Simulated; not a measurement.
# BiRb2NaO6, r2SCAN0: a self-consistent calculation at fixed positions

Program: an electronic-structure code (development build), plane waves with its own PAW datasets. The cell is a known structure type with other elements put in, at an estimated volume. It was generated, and needn't be a real material.

## Input

Lengths are in Å, energies in eV and positions fractional. Keys for the starting density, mixing and convergence are left out.

```yaml
crystal:
  lattice:
    - [0.0, 4.380723, 4.380723]
    - [4.380723, 0.0, 4.380723]
    - [4.380723, 4.380723, 0.0]
  atoms:
    - { symbol: Bi, position: [0.0, 0.0, 0.0] }
    - { symbol: Rb, position: [0.25, 0.25, 0.25] }
    - { symbol: Rb, position: [0.75, 0.75, 0.75] }
    - { symbol: Na, position: [0.5, 0.5, 0.5] }
    - { symbol: O, position: [0.76, 0.24, 0.24] }
    - { symbol: O, position: [0.24, 0.76, 0.24] }
    - { symbol: O, position: [0.24, 0.76, 0.76] }
    - { symbol: O, position: [0.76, 0.24, 0.76] }
    - { symbol: O, position: [0.24, 0.24, 0.76] }
    - { symbol: O, position: [0.76, 0.76, 0.24] }
kpoints:
  mp_grid: { grid: [2, 2, 2], shift: [0, 0, 0] }
magnetization:
  spin_polarized: false
scf:
  occupations: { method: gaussian, width: 0.1625 }
hamiltonian:
  pseudopotentials: { kind: paw }
  xc: r2scan0
basis:
  ecutwfc: 500
```

## Result

The hybrid ran on the mesh above. Its free energy and density were then corrected to a 4×4×4 mesh, by adding the change that an r2SCAN run showed between the two meshes.

- Free energy: -23847.4457 eV per cell, -2384.7446 eV per atom (its zero depends on the PAW datasets)
- Valence electrons: 78
- k-points at the start of the run: 3
- Spin: not polarised

Electrons near each atom are the smooth valence density's integral over a sphere (radii in Å: Bi 1.40, Rb 1.40, Na 1.40, O 0.95). The spheres may overlap, only waves up to 11 Å⁻¹ are summed, and the values aren't ionic charges.

| Atom | Electrons |
|---|---|
| Bi 1 | 13.09 |
| Rb 2 | 7.47 |
| Rb 3 | 7.47 |
| Na 4 | 8.54 |
| O 5 | 5.47 |
| O 6 | 5.47 |
| O 7 | 5.47 |
| O 8 | 5.47 |
| O 9 | 5.47 |
| O 10 | 5.47 |

Long-wave Fourier components of the smooth valence density, as its integral over the cell times exp(-iG·r), in electrons:

| h k l | d, Å | Re | Im |
|---|---|---|---|
| 0 0 1 | 5.058 | 5.50 | 0.00 |
| 0 1 0 | 5.058 | 5.50 | 0.00 |
| 1 0 0 | 5.058 | 5.50 | 0.00 |
| 1 1 1 | 5.058 | 5.50 | 0.00 |
| 0 1 1 | 4.381 | 16.7 | 0.00 |
| 1 0 1 | 4.381 | 16.7 | 0.00 |
| 1 1 0 | 4.381 | 16.7 | 0.00 |
| 0 1 -1 | 3.098 | 14.5 | 0.00 |
| 1 0 -1 | 3.098 | 14.5 | 0.00 |
| 1 1 2 | 3.098 | 14.5 | 0.00 |
| 1 2 1 | 3.098 | 14.5 | 0.00 |
| 1 -1 0 | 3.098 | 14.5 | 0.00 |
| 2 1 1 | 3.098 | 14.5 | 0.00 |
| 0 1 2 | 2.642 | -0.05 | 0.00 |

This state isn't known to be the ground state.
